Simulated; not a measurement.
# CSiH5, a composed functional: a self-consistent calculation at fixed positions

Program: an electronic-structure code (development build), plane waves with its own PAW datasets. The system is an isolated atom, molecule or cluster in a periodic box.

## Input

Lengths are in Å, energies in eV and positions fractional. Keys for the starting density, mixing and convergence are left out.

```yaml
crystal:
  lattice:
    - [12.586342, 0.0, 0.0]
    - [0.0, 11.576279, 0.0]
    - [0.0, 0.0, 11.510558]
  atoms:
    - { symbol: C, position: [0.442291547, 0.58477118, 0.483951614], spin: 1.0 }
    - { symbol: Si, position: [0.522098505, 0.444278458, 0.488481009], spin: 0.0 }
    - { symbol: H, position: [0.453267922, 0.625793543, 0.568374438], spin: 0.0 }
    - { symbol: H, position: [0.363183634, 0.559887741, 0.452842316], spin: 0.0 }
    - { symbol: H, position: [0.636816366, 0.473260465, 0.482231096], spin: 0.0 }
    - { symbol: H, position: [0.509151878, 0.374206457, 0.397152053], spin: 0.0 }
    - { symbol: H, position: [0.51100645, 0.399925525, 0.602847947], spin: 0.0 }
kpoints:
  mp_grid: { grid: [1, 1, 1], shift: [0.0, 0.0, 0.0] }
magnetization:
  spin_polarized: true
scf:
  occupations: { method: fermi_dirac }
hamiltonian:
  pseudopotentials: { kind: paw }
  xc: { exchange: r2scan, correlation: pbe }
basis:
  ecutwfc: 500
```

## Result

- Free energy: -969.1080 eV per cell, -138.4440 eV per atom (its zero depends on the PAW datasets)
- Energy extrapolated to zero smearing: -969.1080 eV per cell
- Valence electrons: 13
- k-points at the start of the run: 1
- Spin: collinear
- Total spin moment of the cell: about 1.0 μB

Electrons near each atom are the smooth valence density's integral over a sphere (radii in Å: C 1.06, Si 1.40, H 0.66). The spheres may overlap, only waves up to 11 Å⁻¹ are summed, and the values aren't ionic charges. The spin moments are the program's own, from other spheres that don't overlap.

| Atom | Electrons | Spin moment, μB |
|---|---|---|
| C 1 | 4.08 | 0.17 |
| Si 2 | 4.33 | 0.00 |
| H 3 | 0.87 | 0.00 |
| H 4 | 0.86 | -0.01 |
| H 5 | 0.74 | 0.01 |
| H 6 | 0.83 | 0.00 |
| H 7 | 0.77 | 0.02 |

Long-wave Fourier components of the smooth valence density, as its integral over the cell times exp(-iG·r), in electrons:

| h k l | d, Å | Re | Im |
|---|---|---|---|
| 1 0 0 | 12.586 | -11.5 | -0.95 |
| 0 1 0 | 11.576 | -10.8 | 0.34 |
| 0 0 1 | 11.511 | -11.8 | -0.67 |
| 1 1 0 | 8.520 | 10.9 | 0.52 |
| 1 -1 0 | 8.520 | 7.93 | 0.83 |
| 1 0 1 | 8.494 | 10.3 | 1.41 |
| 1 0 -1 | 8.494 | 10.5 | 0.40 |
| 0 1 1 | 8.162 | 9.74 | 0.02 |
| 0 1 -1 | 8.162 | 9.97 | -1.14 |
| 1 1 1 | 6.848 | -9.77 | -0.78 |
| 1 1 -1 | 6.848 | -10.2 | 0.26 |
| 1 -1 1 | 6.848 | -7.23 | -1.37 |
| 1 -1 -1 | 6.848 | -7.16 | -0.69 |
| 2 0 0 | 6.293 | 7.81 | 1.73 |

This state isn't known to be the ground state.
